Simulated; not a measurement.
# BeSe, r2SCAN: a self-consistent calculation at fixed positions

Program: an electronic-structure code (development build), plane waves with its own PAW datasets. The cell matches entry 9008837 of the Crystallography Open Database, at 1.016 times its volume per atom.

## Input

Lengths are in Å, energies in eV and positions fractional. Keys for the starting density, mixing and convergence are left out.

```yaml
crystal:
  lattice:
    - [0.0, 2.548388, 2.548388]
    - [2.548388, 0.0, 2.548388]
    - [2.548388, 2.548388, 0.0]
  atoms:
    - { symbol: Be, position: [0.0, 0.0, 0.0] }
    - { symbol: Se, position: [0.25, 0.25, 0.25] }
kpoints:
  mp_grid: { grid: [6, 6, 6], shift: [0.0, 0.0, 0.0] }
magnetization:
  spin_polarized: false
scf:
  occupations: { method: fermi_dirac }
  lower_state_search: "off"
hamiltonian:
  pseudopotentials: { kind: paw }
  xc: r2scan
basis:
  ecutwfc: 500
```

## Result

- Free energy: -5573.3240 eV per cell, -2786.6620 eV per atom (its zero depends on the PAW datasets)
- Energy extrapolated to zero smearing: -5573.3240 eV per cell
- Valence electrons: 18
- k-points at the start of the run: 16
- Spin: not polarised

Electrons near each atom are the smooth valence density's integral over a sphere (radii in Å: Be 1.31, Se 1.40). The spheres may overlap, only waves up to 11 Å⁻¹ are summed, and the values aren't ionic charges.

| Atom | Electrons |
|---|---|
| Be 1 | 2.20 |
| Se 2 | 15.33 |

Long-wave Fourier components of the smooth valence density, as its integral over the cell times exp(-iG·r), in electrons:

| h k l | d, Å | Re | Im |
|---|---|---|---|
| 0 0 1 | 2.943 | 0.52 | -10.8 |
| 0 1 0 | 2.943 | 0.52 | -10.8 |
| 1 0 0 | 2.943 | 0.52 | -10.8 |
| 1 1 1 | 2.943 | 0.52 | 10.8 |
| 0 1 1 | 2.548 | -9.41 | 0.00 |
| 1 0 1 | 2.548 | -9.41 | 0.00 |
| 1 1 0 | 2.548 | -9.41 | 0.00 |
| 0 1 -1 | 1.802 | 6.93 | 0.00 |
| 1 0 -1 | 1.802 | 6.93 | 0.00 |
| 1 1 2 | 1.802 | 6.93 | 0.00 |
| 1 2 1 | 1.802 | 6.93 | 0.00 |
| 1 -1 0 | 1.802 | 6.93 | 0.00 |
| 2 1 1 | 1.802 | 6.93 | 0.00 |
| 0 1 2 | 1.537 | -0.11 | 5.71 |

This state isn't known to be the ground state.
